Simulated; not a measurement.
# Rh2Ge4, PBE: a self-consistent calculation at fixed positions

Program: an electronic-structure code (development build), plane waves with its own PAW datasets. The cell is a known structure type with other elements put in, then strained and with its atoms displaced. It was generated, and needn't be a real material.

## Input

Lengths are in Å, energies in eV and positions fractional. Keys for the starting density, mixing and convergence are left out.

```yaml
crystal:
  lattice:
    - [-2.95612, 2.856616, 2.485205]
    - [3.023829, -3.070943, 2.804976]
    - [3.00049, 3.115314, -2.728208]
  atoms:
    - { symbol: Rh, position: [0.261343, 0.253093, 0.00315] }
    - { symbol: Rh, position: [0.75479, 0.75549, 0.996292] }
    - { symbol: Ge, position: [0.669988, 0.176903, 0.832408] }
    - { symbol: Ge, position: [0.17298, 0.3512, 0.5123] }
    - { symbol: Ge, position: [0.3295, 0.839621, 0.172232] }
    - { symbol: Ge, position: [0.841328, 0.668649, 0.49815] }
kpoints:
  mp_grid: { grid: [5, 5, 4], shift: [0.5, 0.5, 0.0] }
magnetization:
  spin_polarized: false
scf:
  occupations: { method: fermi_dirac }
  lower_state_search: "off"
hamiltonian:
  pseudopotentials: { kind: paw }
  xc: pbe
basis:
  ecutwfc: 420
```

## Result

- Free energy: -29987.2150 eV per cell, -4997.8692 eV per atom (its zero depends on the PAW datasets)
- Energy extrapolated to zero smearing: -29987.1826 eV per cell
- Valence electrons: 90
- k-points at the start of the run: 51
- Spin: not polarised

Electrons near each atom are the smooth valence density's integral over a sphere (radii in Å: Rh 1.40, Ge 1.40). The spheres may overlap, only waves up to 11 Å⁻¹ are summed, and the values aren't ionic charges.

| Atom | Electrons |
|---|---|
| Rh 1 | 16.65 |
| Rh 2 | 16.65 |
| Ge 3 | 13.03 |
| Ge 4 | 12.98 |
| Ge 5 | 13.03 |
| Ge 6 | 12.99 |

Long-wave Fourier components of the smooth valence density, as its integral over the cell times exp(-iG·r), in electrons:

| h k l | d, Å | Re | Im |
|---|---|---|---|
| 0 0 1 | 4.270 | 15.0 | 0.63 |
| 1 -1 0 | 4.201 | 14.2 | -1.67 |
| 0 1 -1 | 4.119 | 0.25 | 0.08 |
| 0 1 0 | 4.021 | -0.97 | 0.18 |
| 1 0 -1 | 3.917 | -0.10 | 0.33 |
| 1 0 0 | 3.799 | -0.02 | -0.48 |
| 1 -1 -1 | 3.011 | 4.52 | -1.59 |
| 1 -1 1 | 2.978 | 2.52 | -0.70 |
| 1 1 -1 | 2.638 | 16.6 | -0.44 |
| 0 1 -2 | 2.457 | -24.0 | 0.33 |
| 1 -2 1 | 2.454 | 26.7 | 1.60 |
| 1 -2 0 | 2.442 | -24.5 | -2.23 |
| 1 0 -2 | 2.420 | 26.9 | 0.70 |
| 0 1 1 | 2.394 | 26.0 | -2.02 |

This state isn't known to be the ground state.
